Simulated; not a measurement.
# Ge2Ru2Tb, PBE +U: a self-consistent calculation at fixed positions

Program: an electronic-structure code (development build), plane waves with its own PAW datasets. The cell is strained, with displaced atoms. It was generated, and needn't be a real material.

## Input

Lengths are in Å, energies in eV and positions fractional. Keys for the starting density, mixing and convergence are left out.

```yaml
crystal:
  lattice:
    - [0.025316, 4.397598, -0.015412]
    - [4.358816, 0.025316, -0.029559]
    - [2.226537, 2.229429, -5.076776]
  atoms:
    - { symbol: Ge, position: [0.40712, 0.399427, 0.219813] }
    - { symbol: Ge, position: [0.657026, 0.659087, 0.743314] }
    - { symbol: Ru, position: [0.768589, 0.259074, 0.505035] }
    - { symbol: Ru, position: [0.249269, 0.757191, 0.495157] }
    - { symbol: Tb, position: [0.978848, 0.00015, 0.029944] }
kpoints:
  mp_grid: { grid: [5, 5, 4], shift: [0.0, 0.5, 0.5] }
magnetization:
  spin_polarized: true
scf:
  occupations: { method: fermi_dirac }
hamiltonian:
  pseudopotentials: { kind: paw }
  xc: pbe
  hubbard:
    projectors: all-electron-ortho-atomic
    sites: [{ species: Tb, l: f, u_eff: 6.58 }]
basis:
  ecutwfc: 420
```

## Result

- Free energy: -30293.0803 eV per cell, -6058.6161 eV per atom (its zero depends on the PAW datasets)
- Energy extrapolated to zero smearing: -30293.0243 eV per cell
- Valence electrons: 79
- k-points at the start of the run: 50
- Spin: collinear
- Total spin moment of the cell: about 6.2 μB

Electrons near each atom are the smooth valence density's integral over a sphere (radii in Å: Ge 1.40, Ru 1.40, Tb 1.40). The spheres may overlap, only waves up to 11 Å⁻¹ are summed, and the values aren't ionic charges. The spin moments are the program's own, from other spheres that don't overlap.

| Atom | Electrons | Spin moment, μB |
|---|---|---|
| Ge 1 | 13.20 | -0.01 |
| Ge 2 | 13.36 | 0.00 |
| Ru 3 | 15.10 | -0.02 |
| Ru 4 | 15.11 | -0.03 |
| Tb 5 | 16.56 | 6.10 |

Eigenvalues of the Hubbard occupation matrices (spin up; spin down):

- Tb 5 4f: 1.00 1.00 1.00 1.00 1.00 1.00 1.00; 0.00 0.00 0.00 0.00 0.01 0.01 1.00

Long-wave Fourier components of the smooth valence density, as its integral over the cell times exp(-iG·r), in electrons:

| h k l | d, Å | Re | Im |
|---|---|---|---|
| 0 0 1 | 5.054 | -9.78 | -2.66 |
| 1 0 1 | 4.043 | -5.21 | 0.81 |
| 1 0 0 | 4.022 | -0.28 | 4.91 |
| 0 1 1 | 4.022 | -2.79 | -1.47 |
| 0 1 0 | 3.983 | -1.32 | 2.77 |
| 1 1 1 | 3.113 | 10.9 | -3.77 |
| 1 -1 0 | 3.078 | 11.4 | 1.31 |
| 1 0 2 | 2.683 | 23.0 | -2.31 |
| 0 1 2 | 2.683 | 18.8 | -3.29 |
| 1 1 2 | 2.668 | 30.1 | -4.79 |
| 1 0 -1 | 2.666 | 20.4 | -0.36 |
| 0 1 -1 | 2.648 | 21.2 | -1.63 |
| 1 -1 -1 | 2.634 | 28.4 | 2.90 |
| 1 1 0 | 2.634 | 26.4 | -0.25 |

This state isn't known to be the ground state. An open f shell has many self-consistent states, and a run often ends in a higher one.
